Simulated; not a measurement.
# Tm2Se2, PBE: a self-consistent calculation at fixed positions

Program: an electronic-structure code (development build), plane waves with its own PAW datasets. The cell is a known structure type with other elements put in, at an estimated volume. It was generated, and needn't be a real material.

## Input

Lengths are in Å, energies in eV and positions fractional. Keys for the starting density, mixing and convergence are left out.

```yaml
crystal:
  lattice:
    - [5.80676146, 2.90338073, 2.90338073]
    - [2.90338073, 5.80676146, 2.90338073]
    - [2.90338073, 2.90338073, 5.80676146]
  atoms:
    - { symbol: Tm, position: [0.0, 0.0, 0.0], spin: 1.0 }
    - { symbol: Tm, position: [0.5, 0.5, 0.5], spin: 1.0 }
    - { symbol: Se, position: [0.25, 0.25, 0.25] }
    - { symbol: Se, position: [0.75, 0.75, 0.75] }
kpoints:
  mp_grid: { grid: [5, 5, 5], shift: [0.5, 0.5, 0.5] }
magnetization:
  spin_polarized: true
scf:
  occupations: { method: fermi_dirac }
hamiltonian:
  pseudopotentials: { kind: paw }
  xc: pbe
basis:
  ecutwfc: 420
```

## Result

- Free energy: -36769.2850 eV per cell, -9192.3212 eV per atom (its zero depends on the PAW datasets)
- Energy extrapolated to zero smearing: -36769.0738 eV per cell
- Valence electrons: 78
- k-points at the start of the run: 63 (the crystal's symmetry wasn't imposed)
- Spin: collinear
- Total spin moment of the cell: about 2.3 μB

Electrons near each atom are the smooth valence density's integral over a sphere (radii in Å: Tm 1.40, Se 1.40). The spheres may overlap, only waves up to 11 Å⁻¹ are summed, and the values aren't ionic charges. The spin moments are the program's own, from other spheres that don't overlap.

| Atom | Electrons | Spin moment, μB |
|---|---|---|
| Tm 1 | 20.80 | 1.19 |
| Tm 2 | 20.80 | 1.19 |
| Se 3 | 15.10 | 0.00 |
| Se 4 | 15.10 | 0.00 |

Long-wave Fourier components of the smooth valence density, as its integral over the cell times exp(-iG·r), in electrons:

| h k l | d, Å | Re | Im |
|---|---|---|---|
| 2 2 2 | 3.353 | 10.1 | 0.00 |
| 1 0 1 | 3.353 | 10.1 | 0.00 |
| 0 1 1 | 3.353 | 10.1 | 0.00 |
| 1 1 0 | 3.353 | 10.1 | 0.00 |
| 1 1 2 | 2.903 | 52.4 | 0.00 |
| 1 2 1 | 2.903 | 52.4 | 0.00 |
| 2 1 1 | 2.903 | 52.4 | 0.00 |
| 3 3 2 | 2.053 | 39.9 | 0.00 |
| 2 3 3 | 2.053 | 39.9 | 0.00 |
| 3 2 3 | 2.053 | 39.9 | 0.00 |
| 0 1 -1 | 2.053 | 39.9 | 0.00 |
| 1 -1 0 | 2.053 | 39.9 | 0.00 |
| 1 0 -1 | 2.053 | 39.9 | 0.00 |
| 3 4 3 | 1.751 | 6.85 | 0.00 |

This state isn't known to be the ground state. An open f shell has many self-consistent states, and a run often ends in a higher one.
